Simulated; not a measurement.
# Al4Th2, PBEsol: a self-consistent calculation at fixed positions

Program: an electronic-structure code (development build), plane waves with its own PAW datasets. The cell is strained, with displaced atoms. It was generated, and needn't be a real material.

## Input

Lengths are in Å, energies in eV and positions fractional. Keys for the starting density, mixing and convergence are left out.

```yaml
crystal:
  lattice:
    - [4.452553, -0.034746, -0.130986]
    - [-2.256367, 3.645307, 0.117836]
    - [-0.248479, 0.114654, 8.142199]
  atoms:
    - { symbol: Al, position: [0.367105, 0.677875, 0.221552] }
    - { symbol: Al, position: [0.299973, 0.612407, 0.76752] }
    - { symbol: Al, position: [0.697516, 0.332733, 0.226359] }
    - { symbol: Al, position: [0.719026, 0.40734, 0.755313] }
    - { symbol: Th, position: [0.943941, 0.917636, 0.99462] }
    - { symbol: Th, position: [0.945783, 0.024557, 0.485643] }
kpoints:
  mp_grid: { grid: [5, 5, 3], shift: [0.0, 0.0, 0.5] }
magnetization:
  spin_polarized: false
scf:
  occupations: { method: fermi_dirac }
  lower_state_search: "off"
hamiltonian:
  pseudopotentials: { kind: paw }
  xc: pbesol
basis:
  ecutwfc: 420
```

## Result

- Free energy: -28210.4561 eV per cell, -4701.7427 eV per atom (its zero depends on the PAW datasets)
- Energy extrapolated to zero smearing: -28210.4163 eV per cell
- Valence electrons: 36
- k-points at the start of the run: 38
- Spin: not polarised

Electrons near each atom are the smooth valence density's integral over a sphere (radii in Å: Al 1.40, Th 1.40). The spheres may overlap, only waves up to 11 Å⁻¹ are summed, and the values aren't ionic charges.

| Atom | Electrons |
|---|---|
| Al 1 | 2.44 |
| Al 2 | 2.40 |
| Al 3 | 2.47 |
| Al 4 | 2.46 |
| Th 5 | 8.69 |
| Th 6 | 8.52 |

Long-wave Fourier components of the smooth valence density, as the integral over the cell of the density times exp(-iG·r), in electrons:

| h k l | d, Å | Re | Im |
|---|---|---|---|
| 0 0 1 | 8.129 | 1.22 | -0.52 |
| 0 0 2 | 4.064 | 7.43 | 1.11 |
| 1 -1 0 | 3.816 | 8.59 | 1.98 |
| 1 0 0 | 3.766 | 8.90 | 4.16 |
| 0 1 0 | 3.627 | 7.20 | 2.00 |
| 1 -1 -1 | 3.545 | -0.02 | -3.22 |
| 1 0 -1 | 3.465 | -0.40 | -0.20 |
| 1 0 1 | 3.371 | 0.13 | 0.26 |
| 1 -1 1 | 3.370 | 0.80 | -2.88 |
| 0 1 1 | 3.347 | -0.94 | 2.24 |
| 0 1 -1 | 3.278 | -0.49 | 3.81 |
| 1 -1 -2 | 2.878 | 7.35 | 0.07 |
| 1 0 -2 | 2.813 | 6.74 | 1.18 |
| 0 1 2 | 2.744 | 6.36 | 1.72 |

This state isn't known to be the ground state.
